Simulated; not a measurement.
# Zn4Lu, r2SCAN0: a self-consistent calculation at fixed positions

Program: an electronic-structure code (development build), plane waves with its own PAW datasets. The cell is a known structure type with other elements put in, then strained and with its atoms displaced. It was generated, and needn't be a real material.

## Input

Lengths are in Å, energies in eV and positions fractional. Keys for the starting density, mixing and convergence are left out.

```yaml
crystal:
  lattice:
    - [-0.151683, -0.014658, 3.814596]
    - [2.946775, -2.918898, 1.797404]
    - [3.198257, 3.018698, -2.040703]
  atoms:
    - { symbol: Zn, position: [0.360308, 0.848089, 0.600647] }
    - { symbol: Zn, position: [0.22286, 0.411582, 0.820393] }
    - { symbol: Zn, position: [0.550386, 0.186082, 0.367404] }
    - { symbol: Zn, position: [0.829249, 0.610986, 0.235402] }
    - { symbol: Lu, position: [0.001708, 0.956301, 0.01202] }
kpoints:
  mp_grid: { grid: [3, 3, 3], shift: [0, 0, 0] }
magnetization:
  spin_polarized: false
scf:
  occupations: { method: fermi_dirac }
hamiltonian:
  pseudopotentials: { kind: paw }
  xc: r2scan0
basis:
  ecutwfc: 500
```

## Result

The hybrid ran on the mesh above. Its free energy and density were then corrected to a 6×4×4 mesh, by adding the change that an r2SCAN run showed between the two meshes.

- Free energy: -28033.4612 eV per cell, -5606.6922 eV per atom (its zero depends on the PAW datasets)
- Valence electrons: 73
- k-points at the start of the run: 14
- Spin: not polarised

Electrons near each atom are the smooth valence density's integral over a sphere (radii in Å: Zn 1.40, Lu 1.40). The spheres may overlap, only waves up to 11 Å⁻¹ are summed, and the values aren't ionic charges.

| Atom | Electrons |
|---|---|
| Zn 1 | 11.76 |
| Zn 2 | 11.66 |
| Zn 3 | 11.73 |
| Zn 4 | 11.75 |
| Lu 5 | 23.46 |

Long-wave Fourier components of the smooth valence density, as its integral over the cell times exp(-iG·r), in electrons:

| h k l | d, Å | Re | Im |
|---|---|---|---|
| 0 0 1 | 4.329 | 10.9 | -3.97 |
| 0 1 0 | 4.190 | 13.1 | 5.62 |
| 1 0 -1 | 3.354 | 7.65 | 1.79 |
| 1 1 -1 | 3.210 | 9.88 | 4.68 |
| 1 0 0 | 3.193 | 9.57 | -5.17 |
| 1 1 0 | 3.124 | 4.63 | 8.17 |
| 0 1 1 | 3.064 | 6.69 | 2.06 |
| 0 1 -1 | 2.960 | 6.66 | 3.76 |
| 1 0 -2 | 2.316 | 10.1 | 0.50 |
| 1 -1 -1 | 2.267 | 40.8 | 2.11 |
| 1 1 -2 | 2.245 | 40.6 | 6.79 |
| 1 -1 0 | 2.195 | 5.70 | -8.92 |
| 0 0 2 | 2.164 | 3.81 | 2.28 |
| 1 0 1 | 2.162 | 38.7 | -0.68 |

This state isn't known to be the ground state.
